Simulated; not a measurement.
# Ti2Gd2Si2, PBE: a self-consistent calculation at fixed positions

Program: an electronic-structure code (development build), plane waves with its own PAW datasets. The cell is strained, with displaced atoms. It was generated, and needn't be a real material.

## Input

Lengths are in Å, energies in eV and positions fractional. Keys for the starting density, mixing and convergence are left out.

```yaml
crystal:
  lattice:
    - [4.014356, 0.017851, -0.006736]
    - [0.017851, 4.142088, 0.039699]
    - [-0.01272, 0.074962, 7.822916]
  atoms:
    - { symbol: Ti, position: [0.693986, 0.242743, 0.975434], spin: 1.0 }
    - { symbol: Ti, position: [0.273871, 0.737447, 0.016088], spin: 1.0 }
    - { symbol: Gd, position: [0.215585, 0.214171, 0.64924], spin: 7.0 }
    - { symbol: Gd, position: [0.727506, 0.757862, 0.37636], spin: 7.0 }
    - { symbol: Si, position: [0.261933, 0.23877, 0.262527] }
    - { symbol: Si, position: [0.747191, 0.72292, 0.7749] }
kpoints:
  mp_grid: { grid: [5, 4, 3], shift: [0.5, 0.5, 0.5] }
magnetization:
  spin_polarized: true
scf:
  occupations: { method: cold, width: 0.1424 }
hamiltonian:
  pseudopotentials: { kind: paw }
  xc: pbe
basis:
  ecutwfc: 420
```

## Result

- Free energy: -24938.4403 eV per cell, -4156.4067 eV per atom (its zero depends on the PAW datasets)
- Energy extrapolated to zero smearing: -24938.4423 eV per cell
- Valence electrons: 68
- k-points at the start of the run: 30
- Spin: collinear
- Total spin moment of the cell: about 16.9 μB

Electrons near each atom are the smooth valence density's integral over a sphere (radii in Å: Ti 1.40, Gd 1.40, Si 1.40). The spheres may overlap, only waves up to 11 Å⁻¹ are summed, and the values aren't ionic charges. The spin moments are the program's own, from other spheres that don't overlap.

| Atom | Electrons | Spin moment, μB |
|---|---|---|
| Ti 1 | 10.87 | 0.54 |
| Ti 2 | 10.81 | 0.62 |
| Gd 3 | 15.76 | 7.18 |
| Gd 4 | 15.73 | 7.12 |
| Si 5 | 3.31 | -0.06 |
| Si 6 | 3.47 | -0.04 |

Long-wave Fourier components of the smooth valence density, as its integral over the cell times exp(-iG·r), in electrons:

| h k l | d, Å | Re | Im |
|---|---|---|---|
| 0 0 1 | 7.822 | 0.84 | 2.26 |
| 0 1 0 | 4.141 | 3.05 | 0.24 |
| 1 0 0 | 4.014 | -3.68 | -0.28 |
| 0 0 2 | 3.911 | 9.36 | 2.48 |
| 0 1 1 | 3.689 | 14.3 | 0.28 |
| 0 1 -1 | 3.631 | -19.0 | -2.64 |
| 1 0 -1 | 3.576 | -16.7 | -4.65 |
| 1 0 1 | 3.566 | 7.90 | 1.46 |
| 1 1 0 | 2.895 | -7.60 | -3.19 |
| 0 1 2 | 2.871 | -16.6 | 1.82 |
| 1 -1 0 | 2.870 | 8.24 | 0.97 |
| 0 1 -2 | 2.817 | 14.7 | 4.67 |
| 1 0 -2 | 2.806 | 18.3 | 6.43 |
| 1 0 2 | 2.796 | -26.0 | -1.39 |

A later search on this cell and these settings reached a state 2.8 meV per atom lower, so the state above isn't the ground state.
